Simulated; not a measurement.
# CaAg2Ge2, r2SCAN: a self-consistent calculation at fixed positions

Program: an electronic-structure code (development build), plane waves with its own PAW datasets. The cell is a known structure type with other elements put in, then strained and with its atoms displaced. It was generated, and needn't be a real material.

## Input

Lengths are in Å, energies in eV and positions fractional. Keys for the starting density, mixing and convergence are left out.

```yaml
crystal:
  lattice:
    - [-0.02136, 4.477968, 0.006982]
    - [4.545367, -0.02136, -0.049998]
    - [2.319733, 2.220243, -5.293202]
  atoms:
    - { symbol: Ca, position: [0.939937, 0.943165, 0.019724] }
    - { symbol: Ag, position: [0.780561, 0.252584, 0.469307] }
    - { symbol: Ag, position: [0.273106, 0.767163, 0.447538] }
    - { symbol: Ge, position: [0.375134, 0.384752, 0.258878] }
    - { symbol: Ge, position: [0.609252, 0.606001, 0.747143] }
kpoints:
  mp_grid: { grid: [4, 4, 4], shift: [0.0, 0.5, 0.0] }
magnetization:
  spin_polarized: false
scf:
  occupations: { method: fermi_dirac }
  lower_state_search: "off"
hamiltonian:
  pseudopotentials: { kind: paw }
  xc: r2scan
basis:
  ecutwfc: 500
```

## Result

- Free energy: -25636.2251 eV per cell, -5127.2450 eV per atom (its zero depends on the PAW datasets)
- Energy extrapolated to zero smearing: -25636.1946 eV per cell
- Valence electrons: 76
- k-points at the start of the run: 32
- Spin: not polarised

Electrons near each atom are the smooth valence density's integral over a sphere (radii in Å: Ca 1.40, Ag 1.40, Ge 1.40). The spheres may overlap, only waves up to 11 Å⁻¹ are summed, and the values aren't ionic charges.

| Atom | Electrons |
|---|---|
| Ca 1 | 8.34 |
| Ag 2 | 18.24 |
| Ag 3 | 18.25 |
| Ge 4 | 13.16 |
| Ge 5 | 12.83 |

Long-wave Fourier components of the smooth valence density, as its integral over the cell times exp(-iG·r), in electrons:

| h k l | d, Å | Re | Im |
|---|---|---|---|
| 0 0 1 | 5.271 | -24.8 | -9.45 |
| 0 1 1 | 4.207 | -6.41 | 1.62 |
| 0 1 0 | 4.140 | -9.49 | 1.86 |
| 1 0 0 | 4.126 | -9.59 | 1.65 |
| 1 0 1 | 4.117 | -10.6 | 1.06 |
| 1 -1 0 | 3.205 | -0.39 | 3.34 |
| 1 1 1 | 3.175 | -1.95 | 3.70 |
| 0 1 2 | 2.810 | 18.4 | -0.54 |
| 1 0 -1 | 2.768 | 18.3 | 2.91 |
| 1 0 2 | 2.760 | 23.2 | 2.15 |
| 1 -1 -1 | 2.760 | 25.8 | -7.82 |
| 0 1 -1 | 2.751 | 14.2 | 3.84 |
| 1 1 2 | 2.736 | 23.0 | 8.94 |
| 1 -1 1 | 2.717 | 28.0 | 3.01 |

This state isn't known to be the ground state.
